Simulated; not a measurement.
# Cr8P8, PBE: a self-consistent calculation at fixed positions

Program: an electronic-structure code (development build), plane waves with its own PAW datasets. The cell is a slab in vacuum. It was generated, and needn't be a real material.

## Input

Lengths are in Å, energies in eV and positions fractional. Keys for the starting density, mixing and convergence are left out.

```yaml
crystal:
  lattice:
    - [6.406284, 0.0, 0.0]
    - [-0.224569, 5.938192, 0.0]
    - [0.0, 0.0, 21.94294373]
  atoms:
    - { symbol: Cr, position: [0.981959, 0.161706, 0.38772415] }
    - { symbol: Cr, position: [0.723091, 0.159307, 0.51356811] }
    - { symbol: Cr, position: [0.841424, 0.831984, 0.44922971] }
    - { symbol: Cr, position: [0.594048, 0.822286, 0.57477358] }
    - { symbol: Cr, position: [0.468541, 0.657033, 0.38736826] }
    - { symbol: Cr, position: [0.226425, 0.653688, 0.51455394] }
    - { symbol: Cr, position: [0.352034, 0.334538, 0.45015291] }
    - { symbol: Cr, position: [0.089855, 0.335753, 0.57696162] }
    - { symbol: P, position: [0.122248, 0.631828, 0.41393656] }
    - { symbol: P, position: [0.871164, 0.618468, 0.5407465] }
    - { symbol: P, position: [0.71228, 0.362458, 0.42684466] }
    - { symbol: P, position: [0.457956, 0.354929, 0.55234761] }
    - { symbol: P, position: [0.082343, 0.112293, 0.48660363] }
    - { symbol: P, position: [0.819407, 0.130757, 0.61263174] }
    - { symbol: P, position: [0.506211, 0.863823, 0.47613219] }
    - { symbol: P, position: [0.24815, 0.869271, 0.60062699] }
kpoints:
  mp_grid: { grid: [3, 3, 1], shift: [0.5, 0.5, 0.0] }
magnetization:
  spin_polarized: false
scf:
  occupations: { method: fermi_dirac, width: 0.0869 }
  lower_state_search: "off"
hamiltonian:
  pseudopotentials: { kind: paw }
  xc: pbe
efield:
  axis: 3
  dipole_correction: true
basis:
  ecutwfc: 420
```

## Result

- Free energy: -33060.8972 eV per cell, -2066.3061 eV per atom (its zero depends on the PAW datasets)
- Energy extrapolated to zero smearing: -33060.6117 eV per cell
- Valence electrons: 152
- k-points at the start of the run: 5
- Spin: not polarised

Electrons near each atom are the smooth valence density's integral over a sphere (radii in Å: Cr 1.40, P 1.39). The spheres may overlap, only waves up to 11 Å⁻¹ are summed, and the values aren't ionic charges.

| Atom | Electrons |
|---|---|
| Cr 1 | 13.28 |
| Cr 2 | 14.11 |
| Cr 3 | 13.81 |
| Cr 4 | 13.66 |
| Cr 5 | 13.37 |
| Cr 6 | 14.00 |
| Cr 7 | 13.74 |
| Cr 8 | 13.62 |
| P 9 | 4.73 |
| P 10 | 4.70 |
| P 11 | 4.72 |
| P 12 | 4.67 |
| P 13 | 4.90 |
| P 14 | 4.57 |
| P 15 | 5.07 |
| P 16 | 4.38 |

Long-wave Fourier components of the smooth valence density, as the integral over the cell of the density times exp(-iG·r), in electrons:

| h k l | d, Å | Re | Im |
|---|---|---|---|
| 0 0 1 | 21.943 | -135 | -8.34 |
| 0 0 2 | 10.972 | 92.1 | 11.7 |
| 0 0 3 | 7.314 | -40.6 | -8.13 |
| 1 0 0 | 6.402 | 1.45 | 0.47 |
| 1 0 1 | 6.146 | -1.41 | -0.44 |
| 1 0 -1 | 6.146 | -0.10 | -0.64 |
| 0 1 0 | 5.938 | -1.32 | 0.07 |
| 0 1 1 | 5.732 | 2.12 | 3.14 |
| 0 1 -1 | 5.732 | 0.73 | -3.46 |
| 1 0 2 | 5.529 | -0.12 | 0.72 |
| 1 0 -2 | 5.529 | -1.65 | 0.73 |
| 0 0 4 | 5.486 | -0.99 | -0.40 |
| 0 1 2 | 5.222 | -2.31 | -4.09 |
| 0 1 -2 | 5.222 | -0.59 | 4.76 |

This state isn't known to be the ground state. Spin polarisation was switched off, and a magnetic state may lie much lower.
